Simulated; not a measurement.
# Y2Ru4Ge4, PBE: a self-consistent calculation at fixed positions

Program: an electronic-structure code (development build), plane waves with its own PAW datasets. The cell matches entry 1538035 of the Crystallography Open Database, at 1.001 times its volume per atom.

## Input

Lengths are in Å, energies in eV and positions fractional. Keys for the starting density, mixing and convergence are left out.

```yaml
crystal:
  lattice:
    - [-2.11338048, 2.11338048, 4.92055002]
    - [4.22676097, -4.22676097, 9.84110003]
    - [2.11338048, 2.11338048, -4.92055002]
  atoms:
    - { symbol: "Y", position: [0.0, 0.0, 0.0] }
    - { symbol: "Y", position: [0.0, 0.5, 0.0] }
    - { symbol: Ru, position: [0.75, 0.125, 0.5], spin: 2.0 }
    - { symbol: Ru, position: [0.75, 0.625, 0.5], spin: 2.0 }
    - { symbol: Ru, position: [0.25, 0.375, 0.5], spin: 2.0 }
    - { symbol: Ru, position: [0.25, 0.875, 0.5], spin: 2.0 }
    - { symbol: Ge, position: [0.371, 0.1855, 0.0] }
    - { symbol: Ge, position: [0.371, 0.6855, 0.0] }
    - { symbol: Ge, position: [0.629, 0.3145, 0.0] }
    - { symbol: Ge, position: [0.629, 0.8145, 0.0] }
kpoints:
  mp_grid: { grid: [5, 3, 6], shift: [0.0, 0.0, 0.5] }
magnetization:
  spin_polarized: true
scf:
  occupations: { method: methfessel_paxton, width: 0.0136 }
hamiltonian:
  pseudopotentials: { kind: paw }
  xc: pbe
basis:
  ecutwfc: 420
```

## Result

- Free energy: -48398.3442 eV per cell, -4839.8344 eV per atom (its zero depends on the PAW datasets)
- Energy extrapolated to zero smearing: -48398.3442 eV per cell
- Valence electrons: 142
- k-points at the start of the run: 45
- Spin: collinear
- Total spin moment of the cell: about 0.1 μB

Electrons near each atom are the smooth valence density's integral over a sphere (radii in Å: Y 1.40, Ru 1.40, Ge 1.40). The spheres may overlap, only waves up to 11 Å⁻¹ are summed, and the values aren't ionic charges. The spin moments are the program's own, from other spheres that don't overlap.

| Atom | Electrons | Spin moment, μB |
|---|---|---|
| Y 1 | 8.78 | 0.00 |
| Y 2 | 8.78 | 0.00 |
| Ru 3 | 15.43 | 0.02 |
| Ru 4 | 15.43 | 0.02 |
| Ru 5 | 15.43 | 0.02 |
| Ru 6 | 15.43 | 0.02 |
| Ge 7 | 13.57 | 0.00 |
| Ge 8 | 13.57 | 0.00 |
| Ge 9 | 13.57 | 0.00 |
| Ge 10 | 13.57 | 0.00 |

Long-wave Fourier components of the smooth valence density, as its integral over the cell times exp(-iG·r), in electrons:

| h k l | d, Å | Re | Im |
|---|---|---|---|
| 1 2 -1 | 4.921 | -39.2 | 0.00 |
| 1 0 -1 | 3.884 | -16.8 | 0.00 |
| 0 2 0 | 3.884 | -16.8 | 0.00 |
| 1 0 0 | 3.884 | -16.8 | 0.00 |
| 0 2 -1 | 3.884 | -16.8 | 0.00 |
| 0 0 1 | 2.989 | 10.4 | 0.00 |
| 1 -2 0 | 2.989 | 10.4 | 0.00 |
| 2 2 -2 | 2.591 | 35.5 | 0.00 |
| 1 4 -1 | 2.591 | 35.5 | 0.00 |
| 2 2 -1 | 2.591 | 35.4 | 0.00 |
| 1 4 -2 | 2.591 | 35.4 | 0.00 |
| 2 0 -1 | 2.554 | 39.4 | 0.00 |
| 1 2 -2 | 2.554 | 39.4 | 0.00 |
| 1 2 0 | 2.554 | 39.4 | 0.00 |

This state isn't known to be the ground state.
